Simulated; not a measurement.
# Sc10Pb6Cl, PBE: a self-consistent calculation at fixed positions

Program: an electronic-structure code (development build), plane waves with its own PAW datasets. The cell is a crystal's, with a point defect. It was generated, and needn't be a real material.

## Input

Lengths are in Å, energies in eV and positions fractional. Keys for the starting density, mixing and convergence are left out.

```yaml
crystal:
  lattice:
    - [8.992847, 0.156042, -0.002456]
    - [-4.361287, 7.460931, -0.132972]
    - [-0.001786, -0.112702, 6.219075]
  atoms:
    - { symbol: Sc, position: [0.339944, 0.704662, 0.004881] }
    - { symbol: Sc, position: [0.649928, 0.327505, 0.514307] }
    - { symbol: Sc, position: [0.665405, 0.339111, 0.979114] }
    - { symbol: Sc, position: [0.328168, 0.657132, 0.525427] }
    - { symbol: Pb, position: [0.566138, 0.977806, 0.204437] }
    - { symbol: Pb, position: [0.583504, 0.597781, 0.741414] }
    - { symbol: Pb, position: [0.986153, 0.580105, 0.291236] }
    - { symbol: Pb, position: [0.423785, 0.025253, 0.759609] }
    - { symbol: Pb, position: [0.406838, 0.391397, 0.247396] }
    - { symbol: Pb, position: [0.017735, 0.417244, 0.742485] }
    - { symbol: Sc, position: [0.259612, 0.987841, 0.241664] }
    - { symbol: Sc, position: [0.257684, 0.232668, 0.726336] }
    - { symbol: Sc, position: [0.005788, 0.220813, 0.255252] }
    - { symbol: Sc, position: [0.782379, 0.991723, 0.726657] }
    - { symbol: Sc, position: [0.743248, 0.741314, 0.25953] }
    - { symbol: Sc, position: [0.004576, 0.770131, 0.760285] }
    - { symbol: Cl, position: [0.781061, 0.794498, 0.923729] }
kpoints:
  mp_grid: { grid: [3, 3, 3], shift: [0.0, 0.0, 0.5] }
magnetization:
  spin_polarized: false
scf:
  occupations: { method: fermi_dirac }
  lower_state_search: "off"
hamiltonian:
  pseudopotentials: { kind: paw }
  xc: pbe
total_charge: -1
basis:
  ecutwfc: 420
```

## Result

- Free energy: -93865.6411 eV per cell, -5521.5083 eV per atom (its zero depends on the PAW datasets)
- Energy extrapolated to zero smearing: -93865.3433 eV per cell
- Valence electrons: 202
- k-points at the start of the run: 14
- Spin: not polarised

Electrons near each atom are the smooth valence density's integral over a sphere (radii in Å: Sc 1.40, Pb 1.40, Cl 1.28). The spheres may overlap, only waves up to 11 Å⁻¹ are summed, and the values aren't ionic charges.

| Atom | Electrons |
|---|---|
| Sc 1 | 9.70 |
| Sc 2 | 9.57 |
| Sc 3 | 9.58 |
| Sc 4 | 9.55 |
| Pb 5 | 12.34 |
| Pb 6 | 12.66 |
| Pb 7 | 12.19 |
| Pb 8 | 12.32 |
| Pb 9 | 12.24 |
| Pb 10 | 12.19 |
| Sc 11 | 9.44 |
| Sc 12 | 9.41 |
| Sc 13 | 9.30 |
| Sc 14 | 9.78 |
| Sc 15 | 9.78 |
| Sc 16 | 9.54 |
| Cl 17 | 7.09 |

Long-wave Fourier components of the smooth valence density, as its integral over the cell times exp(-iG·r), in electrons:

| h k l | d, Å | Re | Im |
|---|---|---|---|
| 1 0 0 | 7.841 | -18.3 | 3.03 |
| 1 -1 0 | 7.602 | -6.37 | -3.66 |
| 0 1 0 | 7.532 | -10.0 | 6.87 |
| 0 0 1 | 6.216 | 2.71 | 6.60 |
| 1 0 -1 | 4.915 | -2.22 | 3.46 |
| 0 1 -1 | 4.881 | 9.70 | 6.65 |
| 1 -1 1 | 4.856 | -0.65 | 2.83 |
| 1 0 1 | 4.828 | -8.13 | 5.71 |
| 1 -1 -1 | 4.769 | 0.23 | -3.57 |
| 0 1 1 | 4.712 | 8.15 | 5.96 |
| 2 -1 0 | 4.494 | -5.02 | 14.2 |
| 1 1 0 | 4.451 | -15.6 | 0.55 |
| 1 -2 0 | 4.319 | -0.37 | -0.44 |
| 2 0 0 | 3.921 | 6.45 | 5.00 |

This state isn't known to be the ground state.
